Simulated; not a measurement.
# Ce2Ru4, PBE: a self-consistent calculation at fixed positions

Program: an electronic-structure code (development build), plane waves with its own PAW datasets. The cell is a known structure type with other elements put in, then strained and with its atoms displaced. It was generated, and needn't be a real material.

## Input

Lengths are in Å, energies in eV and positions fractional. Keys for the starting density, mixing and convergence are left out.

```yaml
crystal:
  lattice:
    - [0.083248, 3.81867, 3.973482]
    - [3.86344, 0.095794, 3.960936]
    - [3.801124, 3.743808, 0.15811]
  atoms:
    - { symbol: Ce, position: [0.004113, 0.019856, 0.9586] }
    - { symbol: Ce, position: [0.24573, 0.239042, 0.198677] }
    - { symbol: Ru, position: [0.615786, 0.665431, 0.606319] }
    - { symbol: Ru, position: [0.1117, 0.606495, 0.609533] }
    - { symbol: Ru, position: [0.642041, 0.65537, 0.121593] }
    - { symbol: Ru, position: [0.589557, 0.160957, 0.617457] }
kpoints:
  mp_grid: { grid: [4, 4, 4], shift: [0.5, 0.5, 0.5] }
magnetization:
  spin_polarized: false
scf:
  occupations: { method: fermi_dirac }
  lower_state_search: "off"
hamiltonian:
  pseudopotentials: { kind: paw }
  xc: pbe
basis:
  ecutwfc: 420
```

## Result

- Free energy: -36667.1796 eV per cell, -6111.1966 eV per atom (its zero depends on the PAW datasets)
- Energy extrapolated to zero smearing: -36667.0240 eV per cell
- Valence electrons: 88
- k-points at the start of the run: 32
- Spin: not polarised

Electrons near each atom are the smooth valence density's integral over a sphere (radii in Å: Ce 1.40, Ru 1.40). The spheres may overlap, only waves up to 11 Å⁻¹ are summed, and the values aren't ionic charges.

| Atom | Electrons |
|---|---|
| Ce 1 | 9.50 |
| Ce 2 | 9.57 |
| Ru 3 | 15.25 |
| Ru 4 | 15.32 |
| Ru 5 | 15.32 |
| Ru 6 | 15.33 |

Long-wave Fourier components of the smooth valence density, as its integral over the cell times exp(-iG·r), in electrons:

| h k l | d, Å | Re | Im |
|---|---|---|---|
| 1 1 1 | 4.518 | -11.5 | -10.7 |
| 1 0 0 | 4.391 | -10.6 | 9.00 |
| 0 1 0 | 4.370 | -8.60 | 9.94 |
| 0 0 1 | 4.278 | -10.1 | 10.3 |
| 1 1 0 | 3.883 | -8.10 | -1.13 |
| 0 1 1 | 3.789 | 5.31 | -1.59 |
| 1 0 1 | 3.731 | 4.18 | -0.35 |
| 1 2 1 | 2.764 | 6.17 | 5.93 |
| 2 1 1 | 2.752 | 6.90 | -2.10 |
| 1 1 2 | 2.664 | 5.48 | 9.66 |
| 1 0 -1 | 2.662 | 6.68 | 0.11 |
| 1 -1 0 | 2.652 | 7.40 | 0.07 |
| 0 1 -1 | 2.632 | 6.44 | -1.03 |
| 2 2 1 | 2.384 | 18.9 | -8.99 |

This state isn't known to be the ground state.
